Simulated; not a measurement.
# Ni, a composed functional: a self-consistent calculation at fixed positions

Program: an electronic-structure code (development build), plane waves with its own PAW datasets. The system is an isolated atom, molecule or cluster in a periodic box.

## Input

Lengths are in Å, energies in eV and positions fractional. Keys for the starting density, mixing and convergence are left out.

```yaml
crystal:
  lattice:
    - [9.913601, 0.0, 0.0]
    - [0.0, 11.988038, 0.0]
    - [0.0, 0.0, 10.711229]
  atoms:
    - { symbol: Ni, position: [0.470387, 0.544691, 0.747765] }
kpoints:
  mp_grid: { grid: [1, 1, 1], shift: [0.0, 0.0, 0.0] }
magnetization:
  spin_polarized: false
scf:
  occupations: { method: gaussian, width: 0.1218 }
  lower_state_search: "off"
hamiltonian:
  pseudopotentials: { kind: paw }
  xc: { exchange: { pbe: 0.79, b88: 0.21 }, correlation: pbesol }
basis:
  ecutwfc: 420
```

## Result

- Free energy: -5841.3633 eV per cell, -5841.3633 eV per atom (its zero depends on the PAW datasets)
- Energy extrapolated to zero smearing: -5841.2542 eV per cell
- Valence electrons: 18
- k-points at the start of the run: 1
- Spin: not polarised

Electrons near each atom are the smooth valence density's integral over a sphere (radii in Å: Ni 1.38). The spheres may overlap, only waves up to 11 Å⁻¹ are summed, and the values aren't ionic charges.

| Atom | Electrons |
|---|---|
| Ni 1 | 16.83 |

Long-wave Fourier components of the smooth valence density, as its integral over the cell times exp(-iG·r), in electrons:

| h k l | d, Å | Re | Im |
|---|---|---|---|
| 0 1 0 | 11.988 | -16.9 | 4.88 |
| 0 0 1 | 10.711 | -0.25 | 17.5 |
| 1 0 0 | 9.914 | -17.1 | -3.22 |
| 0 1 1 | 7.987 | -4.52 | -16.5 |
| 0 1 -1 | 7.987 | 4.98 | 16.4 |
| 1 1 0 | 7.640 | 17.0 | -1.61 |
| 1 -1 0 | 7.640 | 15.2 | 7.68 |
| 1 0 1 | 7.276 | 3.38 | -16.6 |
| 1 0 -1 | 7.276 | -2.91 | 16.7 |
| 1 1 1 | 6.220 | 1.34 | 16.6 |
| 1 1 -1 | 6.220 | -1.81 | -16.5 |
| 1 -1 1 | 6.220 | -7.70 | 14.8 |
| 1 -1 -1 | 6.220 | 7.28 | -15.0 |
| 0 2 0 | 5.994 | 14.0 | -8.81 |

This state isn't known to be the ground state.
